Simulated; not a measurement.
# S8CuFeCr4, a composed functional: a self-consistent calculation at fixed positions

Program: an electronic-structure code (development build), plane waves with its own PAW datasets. The cell is strained, with displaced atoms. It was generated, and needn't be a real material.

## Input

Lengths are in Å, energies in eV and positions fractional. Keys for the starting density, mixing and convergence are left out.

```yaml
crystal:
  lattice:
    - [0.147533, 4.874006, 4.895537]
    - [5.145729, -0.025007, 5.068077]
    - [5.171407, 5.072224, -0.050685]
  atoms:
    - { symbol: S, position: [0.576123, 0.609497, 0.648667] }
    - { symbol: S, position: [0.120898, 0.588447, 0.644473] }
    - { symbol: S, position: [0.615047, 0.61849, 0.123597] }
    - { symbol: S, position: [0.586107, 0.178125, 0.626816] }
    - { symbol: S, position: [0.16019, 0.161146, 0.053935] }
    - { symbol: S, position: [0.59464, 0.134129, 0.135206] }
    - { symbol: S, position: [0.143614, 0.113316, 0.602212] }
    - { symbol: S, position: [0.139476, 0.604263, 0.094611] }
    - { symbol: Cu, position: [0.718006, 0.745766, 0.747349] }
    - { symbol: Fe, position: [0.978363, 0.974946, 0.003118] }
    - { symbol: Cr, position: [0.342224, 0.400725, 0.392001] }
    - { symbol: Cr, position: [0.884038, 0.334665, 0.38303] }
    - { symbol: Cr, position: [0.399715, 0.354842, 0.877246] }
    - { symbol: Cr, position: [0.338191, 0.881152, 0.358678] }
kpoints:
  mp_grid: { grid: [3, 3, 3], shift: [0.5, 0.0, 0.5] }
magnetization:
  spin_polarized: false
scf:
  occupations: { method: fermi_dirac }
  lower_state_search: "off"
hamiltonian:
  pseudopotentials: { kind: paw }
  xc: { exchange: { rpbe: 0.15, pbe: 0.85 }, correlation: lyp }
basis:
  ecutwfc: 420
```

## Result

- Free energy: -31856.5286 eV per cell, -2275.4663 eV per atom (its zero depends on the PAW datasets)
- Energy extrapolated to zero smearing: -31856.1658 eV per cell
- Valence electrons: 139
- k-points at the start of the run: 14
- Spin: not polarised

Electrons near each atom are the smooth valence density's integral over a sphere (radii in Å: S 1.32, Cu 1.40, Fe 1.40, Cr 1.40). The spheres may overlap, only waves up to 11 Å⁻¹ are summed, and the values aren't ionic charges.

| Atom | Electrons |
|---|---|
| S 1 | 5.45 |
| S 2 | 5.42 |
| S 3 | 5.34 |
| S 4 | 5.52 |
| S 5 | 5.42 |
| S 6 | 5.47 |
| S 7 | 5.38 |
| S 8 | 5.42 |
| Cu 9 | 18.74 |
| Fe 10 | 15.74 |
| Cr 11 | 13.35 |
| Cr 12 | 13.16 |
| Cr 13 | 14.02 |
| Cr 14 | 13.09 |

Long-wave Fourier components of the smooth valence density, as its integral over the cell times exp(-iG·r), in electrons:

| h k l | d, Å | Re | Im |
|---|---|---|---|
| 0 0 1 | 5.908 | -1.43 | 2.97 |
| 0 1 0 | 5.868 | -4.69 | -2.78 |
| 1 1 1 | 5.825 | -4.72 | 1.50 |
| 1 0 0 | 5.603 | -6.97 | -4.84 |
| 0 1 1 | 5.081 | -0.74 | 0.18 |
| 1 1 0 | 5.002 | -0.23 | 1.23 |
| 1 0 1 | 4.980 | -8.50 | -2.27 |
| 1 1 2 | 3.621 | 26.6 | 12.6 |
| 0 1 -1 | 3.612 | 26.7 | 6.29 |
| 1 2 1 | 3.611 | 26.6 | 16.3 |
| 1 0 -1 | 3.521 | 25.8 | 9.44 |
| 1 -1 0 | 3.495 | 27.9 | 2.57 |
| 2 1 1 | 3.452 | 24.3 | 11.4 |
| 1 2 2 | 3.093 | 18.7 | 27.2 |

This state isn't known to be the ground state.
